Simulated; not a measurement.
# Ce6As6Sb, PBE: a self-consistent calculation at fixed positions

Program: an electronic-structure code (development build), plane waves with its own PAW datasets. The cell is a crystal's, with a point defect. It was generated, and needn't be a real material.

## Input

Lengths are in Å, energies in eV and positions fractional. Keys for the starting density, mixing and convergence are left out.

```yaml
crystal:
  lattice:
    - [4.100096, 7.066523, -0.126122]
    - [-4.238211, 7.146264, 0.007594]
    - [-0.10061, -0.051489, 6.44987]
  atoms:
    - { symbol: Ce, position: [0.670235, 0.31053, 0.504588] }
    - { symbol: Ce, position: [0.323547, 0.012026, 0.50017] }
    - { symbol: Ce, position: [0.99114, 0.686359, 0.485621] }
    - { symbol: As, position: [0.999332, 0.003785, 0.301713] }
    - { symbol: As, position: [0.005573, 0.985787, 0.698986] }
    - { symbol: Ce, position: [0.339171, 0.660321, 0.984306] }
    - { symbol: Ce, position: [0.650076, 0.999276, 0.988853] }
    - { symbol: Ce, position: [0.999838, 0.34957, 0.002941] }
    - { symbol: As, position: [0.332935, 0.332987, 0.185271] }
    - { symbol: As, position: [0.331735, 0.329962, 0.805783] }
    - { symbol: As, position: [0.651774, 0.666846, 0.200334] }
    - { symbol: As, position: [0.653797, 0.67825, 0.802985] }
    - { symbol: Sb, position: [0.361678, 0.63721, 0.46524] }
kpoints:
  mp_grid: { grid: [3, 3, 3], shift: [0.0, 0.0, 0.5] }
magnetization:
  spin_polarized: false
scf:
  occupations: { method: fermi_dirac }
  lower_state_search: "off"
hamiltonian:
  pseudopotentials: { kind: paw }
  xc: pbe
basis:
  ecutwfc: 420
```

## Result

- Free energy: -75084.4849 eV per cell, -5775.7296 eV per atom (its zero depends on the PAW datasets)
- Energy extrapolated to zero smearing: -75083.7099 eV per cell
- Valence electrons: 177
- k-points at the start of the run: 14
- Spin: not polarised

Electrons near each atom are the smooth valence density's integral over a sphere (radii in Å: Ce 1.40, As 1.40, Sb 1.40). The spheres may overlap, only waves up to 11 Å⁻¹ are summed, and the values aren't ionic charges.

| Atom | Electrons |
|---|---|
| Ce 1 | 9.41 |
| Ce 2 | 9.31 |
| Ce 3 | 9.35 |
| As 4 | 14.11 |
| As 5 | 14.11 |
| Ce 6 | 9.36 |
| Ce 7 | 9.30 |
| Ce 8 | 9.30 |
| As 9 | 14.16 |
| As 10 | 14.17 |
| As 11 | 14.09 |
| As 12 | 14.11 |
| Sb 13 | 13.49 |

Long-wave Fourier components of the smooth valence density, as its integral over the cell times exp(-iG·r), in electrons:

| h k l | d, Å | Re | Im |
|---|---|---|---|
| 0 1 0 | 7.251 | -6.51 | 11.1 |
| 1 0 0 | 7.128 | -11.1 | -12.1 |
| 1 1 0 | 7.105 | 13.0 | 1.26 |
| 0 0 1 | 6.447 | -2.87 | -1.80 |
| 1 0 -1 | 4.868 | -10.0 | 6.87 |
| 0 1 1 | 4.864 | -10.9 | -6.25 |
| 1 1 -1 | 4.815 | -28.6 | 2.19 |
| 0 1 -1 | 4.773 | -12.3 | -12.1 |
| 1 1 1 | 4.735 | -31.2 | -3.40 |
| 1 0 1 | 4.699 | -12.3 | 6.91 |
| 1 -1 0 | 4.167 | 49.4 | 12.0 |
| 1 2 0 | 4.153 | 43.9 | 11.1 |
| 2 1 0 | 4.083 | 43.3 | -5.22 |
| 0 2 0 | 3.626 | -4.63 | -8.80 |

This state isn't known to be the ground state.
